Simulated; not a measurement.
# CuSbBa2O6, r2SCAN +U: a self-consistent calculation at fixed positions

Program: an electronic-structure code (development build), plane waves with its own PAW datasets. The cell is a known structure type with other elements put in, at an estimated volume. It was generated, and needn't be a real material.

## Input

Lengths are in Å, energies in eV and positions fractional. Keys for the starting density, mixing and convergence are left out.

```yaml
crystal:
  lattice:
    - [0.0, 3.9311768, 3.9311768]
    - [3.9311768, 0.0, 3.9311768]
    - [3.9311768, 3.9311768, 0.0]
  symmetry: { detect: false, time_reversal: true }
  atoms:
    - { symbol: Cu, position: [0.0, 0.0, 0.0], spin: 2.0 }
    - { symbol: Sb, position: [0.5, 0.5, 0.5] }
    - { symbol: Ba, position: [0.25, 0.25, 0.25] }
    - { symbol: Ba, position: [0.75, 0.75, 0.75] }
    - { symbol: O, position: [0.751832988, 0.248167012, 0.248167012] }
    - { symbol: O, position: [0.248167012, 0.751832988, 0.751832988] }
    - { symbol: O, position: [0.248167012, 0.751832988, 0.248167012] }
    - { symbol: O, position: [0.751832988, 0.248167012, 0.751832988] }
    - { symbol: O, position: [0.248167012, 0.248167012, 0.751832988] }
    - { symbol: O, position: [0.751832988, 0.751832988, 0.248167012] }
kpoints:
  mp_grid: { grid: [4, 4, 4], shift: [0.0, 0.0, 0.0] }
magnetization:
  spin_polarized: true
scf:
  occupations: { method: fermi_dirac }
hamiltonian:
  pseudopotentials: { kind: paw }
  xc: r2scan
  hubbard:
    projectors: all-electron-ortho-atomic
    sites: [{ species: Cu, l: d, u_eff: 5.06 }]
basis:
  ecutwfc: 500
```

## Result

- Free energy: -28473.2827 eV per cell, -2847.3283 eV per atom (its zero depends on the PAW datasets)
- Energy extrapolated to zero smearing: -28473.2546 eV per cell
- Valence electrons: 90
- k-points at the start of the run: 36
- Spin: collinear
- Total spin moment of the cell: about 2.0 μB

Electrons near each atom are the smooth valence density's integral over a sphere (radii in Å: Cu 1.40, Sb 1.40, Ba 1.40, O 0.95). The spheres may overlap, only waves up to 11 Å⁻¹ are summed, and the values aren't ionic charges. The spin moments are the program's own, from other spheres that don't overlap.

| Atom | Electrons | Spin moment, μB |
|---|---|---|
| Cu 1 | 19.38 | 1.01 |
| Sb 2 | 14.00 | 0.02 |
| Ba 3 | 7.48 | 0.00 |
| Ba 4 | 7.48 | 0.00 |
| O 5 | 5.78 | 0.15 |
| O 6 | 5.78 | 0.15 |
| O 7 | 5.78 | 0.15 |
| O 8 | 5.78 | 0.15 |
| O 9 | 5.78 | 0.15 |
| O 10 | 5.78 | 0.15 |

Eigenvalues of the Hubbard occupation matrices (spin up; spin down):

- Cu 1 3d: 0.99 0.99 0.99 0.99 0.99; 0.53 0.53 1.00 1.00 1.00

Long-wave Fourier components of the smooth valence density, as its integral over the cell times exp(-iG·r), in electrons:

| h k l | d, Å | Re | Im |
|---|---|---|---|
| 1 1 1 | 4.539 | 5.57 | 0.00 |
| 0 0 1 | 4.539 | 5.57 | 0.00 |
| 0 1 0 | 4.539 | 5.57 | 0.00 |
| 1 0 0 | 4.539 | 5.57 | 0.00 |
| 0 1 1 | 3.931 | 26.1 | 0.00 |
| 1 0 1 | 3.931 | 26.1 | 0.00 |
| 1 1 0 | 3.931 | 26.1 | 0.00 |
| 1 1 2 | 2.780 | 19.2 | 0.00 |
| 1 -1 0 | 2.780 | 19.2 | 0.00 |
| 0 1 -1 | 2.780 | 19.2 | 0.00 |
| 1 0 -1 | 2.780 | 19.2 | 0.00 |
| 1 2 1 | 2.780 | 19.2 | 0.00 |
| 2 1 1 | 2.780 | 19.2 | 0.00 |
| 0 2 1 | 2.371 | 5.50 | 0.00 |

This state isn't known to be the ground state.
